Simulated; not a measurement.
# Ru4La2, revPBE: a self-consistent calculation at fixed positions

Program: an electronic-structure code (development build), plane waves with its own PAW datasets. The cell is disordered. It was generated, and needn't be a real material.

## Input

Lengths are in Å, energies in eV and positions fractional. Keys for the starting density, mixing and convergence are left out.

```yaml
crystal:
  lattice:
    - [5.461376, 0.700993, -0.96975]
    - [0.470926, 5.388792, 0.648415]
    - [0.402342, 0.306577, 4.243478]
  atoms:
    - { symbol: Ru, position: [0.712555, 0.152934, 0.090665] }
    - { symbol: Ru, position: [0.006437, 0.600925, 0.108187] }
    - { symbol: Ru, position: [0.864022, 0.315331, 0.56439] }
    - { symbol: Ru, position: [0.581778, 0.973032, 0.623443] }
    - { symbol: La, position: [0.232471, 0.033921, 0.075627] }
    - { symbol: La, position: [0.35642, 0.540613, 0.656347] }
kpoints:
  mp_grid: { grid: [4, 4, 4], shift: [0.0, 0.5, 0.5] }
magnetization:
  spin_polarized: false
scf:
  occupations: { method: gaussian, width: 0.012 }
  lower_state_search: "off"
hamiltonian:
  pseudopotentials: { kind: paw }
  xc: revpbe
basis:
  ecutwfc: 420
```

## Result

- Free energy: -36045.6407 eV per cell, -6007.6068 eV per atom (its zero depends on the PAW datasets)
- Energy extrapolated to zero smearing: -36045.6402 eV per cell
- Valence electrons: 86
- k-points at the start of the run: 32
- Spin: not polarised

Electrons near each atom are the smooth valence density's integral over a sphere (radii in Å: Ru 1.40, La 1.40). The spheres may overlap, only waves up to 11 Å⁻¹ are summed, and the values aren't ionic charges.

| Atom | Electrons |
|---|---|
| Ru 1 | 15.38 |
| Ru 2 | 15.08 |
| Ru 3 | 15.24 |
| Ru 4 | 15.28 |
| La 5 | 8.59 |
| La 6 | 8.53 |

Long-wave Fourier components of the smooth valence density, as its integral over the cell times exp(-iG·r), in electrons:

| h k l | d, Å | Re | Im |
|---|---|---|---|
| 1 0 0 | 5.457 | 3.51 | 15.6 |
| 0 1 0 | 5.226 | 4.82 | -12.8 |
| 1 1 0 | 4.236 | -3.37 | 7.44 |
| 0 0 1 | 4.163 | 1.96 | 1.44 |
| 0 1 1 | 3.663 | 2.51 | 5.25 |
| 1 0 -1 | 3.505 | 9.44 | 7.18 |
| 1 -1 0 | 3.436 | -34.0 | 7.75 |
| 1 0 1 | 3.144 | 7.39 | -15.7 |
| 1 1 1 | 3.107 | 5.12 | 11.3 |
| 1 -1 -1 | 2.979 | 11.8 | -15.3 |
| 0 1 -1 | 2.961 | 0.34 | 1.27 |
| 1 1 -1 | 2.848 | -4.80 | 11.9 |
| 2 0 0 | 2.728 | 0.29 | -1.06 |
| 2 1 0 | 2.654 | -3.26 | -2.29 |

This state isn't known to be the ground state.
